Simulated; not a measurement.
# Au2SnU, PBE: a self-consistent calculation at fixed positions

Program: an electronic-structure code (development build), plane waves with its own PAW datasets. The cell matches entry 1510466 of the Crystallography Open Database, at 1.045 times its volume per atom.

## Input

Lengths are in Å, energies in eV and positions fractional. Keys for the starting density, mixing and convergence are left out.

```yaml
crystal:
  lattice:
    - [0.0, 3.532975, 3.532975]
    - [3.532975, 0.0, 3.532975]
    - [3.532975, 3.532975, 0.0]
  atoms:
    - { symbol: Au, position: [0.25, 0.25, 0.25] }
    - { symbol: Au, position: [0.75, 0.75, 0.75] }
    - { symbol: Sn, position: [0.0, 0.0, 0.0] }
    - { symbol: U, position: [0.5, 0.5, 0.5] }
kpoints:
  mp_grid: { grid: [5, 5, 5], shift: [0.0, 0.0, 0.0] }
magnetization:
  spin_polarized: false
scf:
  occupations: { method: fermi_dirac }
  lower_state_search: "off"
hamiltonian:
  pseudopotentials: { kind: paw }
  xc: pbe
basis:
  ecutwfc: 420
```

## Result

- Free energy: -46414.2236 eV per cell, -11603.5559 eV per atom (its zero depends on the PAW datasets)
- Energy extrapolated to zero smearing: -46414.0587 eV per cell
- Valence electrons: 66
- k-points at the start of the run: 10
- Spin: not polarised

Electrons near each atom are the smooth valence density's integral over a sphere (radii in Å: Au 1.40, Sn 1.40, U 1.40). The spheres may overlap, only waves up to 11 Å⁻¹ are summed, and the values aren't ionic charges.

| Atom | Electrons |
|---|---|
| Au 1 | 17.92 |
| Au 2 | 17.92 |
| Sn 3 | 12.22 |
| U 4 | 10.84 |

Long-wave Fourier components of the smooth valence density, as the integral over the cell of the density times exp(-iG·r), in electrons:

| h k l | d, Å | Re | Im |
|---|---|---|---|
| 0 0 1 | 4.080 | 2.01 | 0.00 |
| 0 1 0 | 4.080 | 2.01 | 0.00 |
| 1 0 0 | 4.080 | 2.01 | 0.00 |
| 1 1 1 | 4.080 | 2.01 | 0.00 |
| 0 1 1 | 3.533 | -10.5 | 0.00 |
| 1 0 1 | 3.533 | -10.5 | 0.00 |
| 1 1 0 | 3.533 | -10.5 | 0.00 |
| 0 1 -1 | 2.498 | 30.0 | 0.00 |
| 1 0 -1 | 2.498 | 30.0 | 0.00 |
| 1 1 2 | 2.498 | 30.0 | 0.00 |
| 1 2 1 | 2.498 | 30.0 | 0.00 |
| 1 -1 0 | 2.498 | 30.0 | 0.00 |
| 2 1 1 | 2.498 | 30.0 | 0.00 |
| 0 1 2 | 2.131 | 3.12 | 0.00 |

This state isn't known to be the ground state.
